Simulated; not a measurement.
# S8Cu2K2Er4, LDA: a self-consistent calculation at fixed positions

Program: an electronic-structure code (development build), plane waves with its own PAW datasets. The cell is a known structure type with other elements put in, then strained and with its atoms displaced. It was generated, and needn't be a real material.

## Input

Lengths are in Å, energies in eV and positions fractional. Keys for the starting density, mixing and convergence are left out.

```yaml
crystal:
  lattice:
    - [3.889999, -0.090386, -0.003638]
    - [2.097995, -6.762121, 0.179531]
    - [0.012676, 0.373305, -13.833244]
  atoms:
    - { symbol: S, position: [0.38923, 0.159715, 0.759034] }
    - { symbol: S, position: [0.521359, 0.884266, 0.242816] }
    - { symbol: Cu, position: [0.884548, 0.291607, 0.752421] }
    - { symbol: Cu, position: [0.154754, 0.691864, 0.237945] }
    - { symbol: K, position: [0.122737, 0.766628, 0.762898] }
    - { symbol: K, position: [0.891082, 0.221041, 0.261006] }
    - { symbol: S, position: [0.746774, 0.54723, 0.89952] }
    - { symbol: S, position: [0.280064, 0.481156, 0.370197] }
    - { symbol: S, position: [0.296936, 0.461446, 0.112927] }
    - { symbol: S, position: [0.707266, 0.512272, 0.610057] }
    - { symbol: S, position: [0.038497, 0.00466, 0.010931] }
    - { symbol: S, position: [0.998432, 0.978823, 0.484173] }
    - { symbol: Er, position: [0.607634, 0.716948, 0.049785] }
    - { symbol: Er, position: [0.342846, 0.266917, 0.569011] }
    - { symbol: Er, position: [0.298853, 0.254758, 0.926744] }
    - { symbol: Er, position: [0.587566, 0.779955, 0.414622] }
kpoints:
  mp_grid: { grid: [5, 3, 2], shift: [0.5, 0.0, 0.0] }
magnetization:
  spin_polarized: false
scf:
  occupations: { method: fermi_dirac, width: 0.0672 }
  lower_state_search: "off"
hamiltonian:
  pseudopotentials: { kind: paw }
  xc: lda
basis:
  ecutwfc: 420
```

## Result

- Free energy: -70528.6119 eV per cell, -4408.0382 eV per atom (its zero depends on the PAW datasets)
- Energy extrapolated to zero smearing: -70527.9565 eV per cell
- Valence electrons: 192
- k-points at the start of the run: 16
- Spin: not polarised

Electrons near each atom are the smooth valence density's integral over a sphere (radii in Å: S 1.32, Cu 1.40, K 1.40, Er 1.40). The spheres may overlap, only waves up to 11 Å⁻¹ are summed, and the values aren't ionic charges.

| Atom | Electrons |
|---|---|
| S 1 | 5.93 |
| S 2 | 5.44 |
| Cu 3 | 19.10 |
| Cu 4 | 18.78 |
| K 5 | 7.85 |
| K 6 | 7.91 |
| S 7 | 5.51 |
| S 8 | 5.27 |
| S 9 | 5.32 |
| S 10 | 5.34 |
| S 11 | 5.31 |
| S 12 | 5.41 |
| Er 13 | 20.19 |
| Er 14 | 20.02 |
| Er 15 | 20.18 |
| Er 16 | 20.16 |

Long-wave Fourier components of the smooth valence density, as its integral over the cell times exp(-iG·r), in electrons:

| h k l | d, Å | Re | Im |
|---|---|---|---|
| 0 0 1 | 13.818 | 4.78 | -0.89 |
| 0 0 2 | 6.909 | 2.54 | 7.02 |
| 0 1 0 | 6.704 | -15.2 | -1.47 |
| 0 1 -1 | 6.164 | -62.2 | 5.12 |
| 0 1 1 | 5.908 | 49.8 | 1.64 |
| 0 1 -2 | 4.947 | 8.81 | -5.18 |
| 0 1 2 | 4.686 | 3.20 | 10.2 |
| 0 0 3 | 4.606 | 5.73 | 1.51 |
| 0 1 -3 | 3.896 | -38.4 | 11.7 |
| 1 1 0 | 3.780 | -20.6 | -13.5 |
| 0 1 3 | 3.704 | 33.0 | 0.02 |
| 1 0 0 | 3.688 | -12.8 | -16.0 |
| 1 1 -1 | 3.657 | -8.88 | -0.44 |
| 1 1 1 | 3.635 | 7.02 | -15.6 |

This state isn't known to be the ground state.
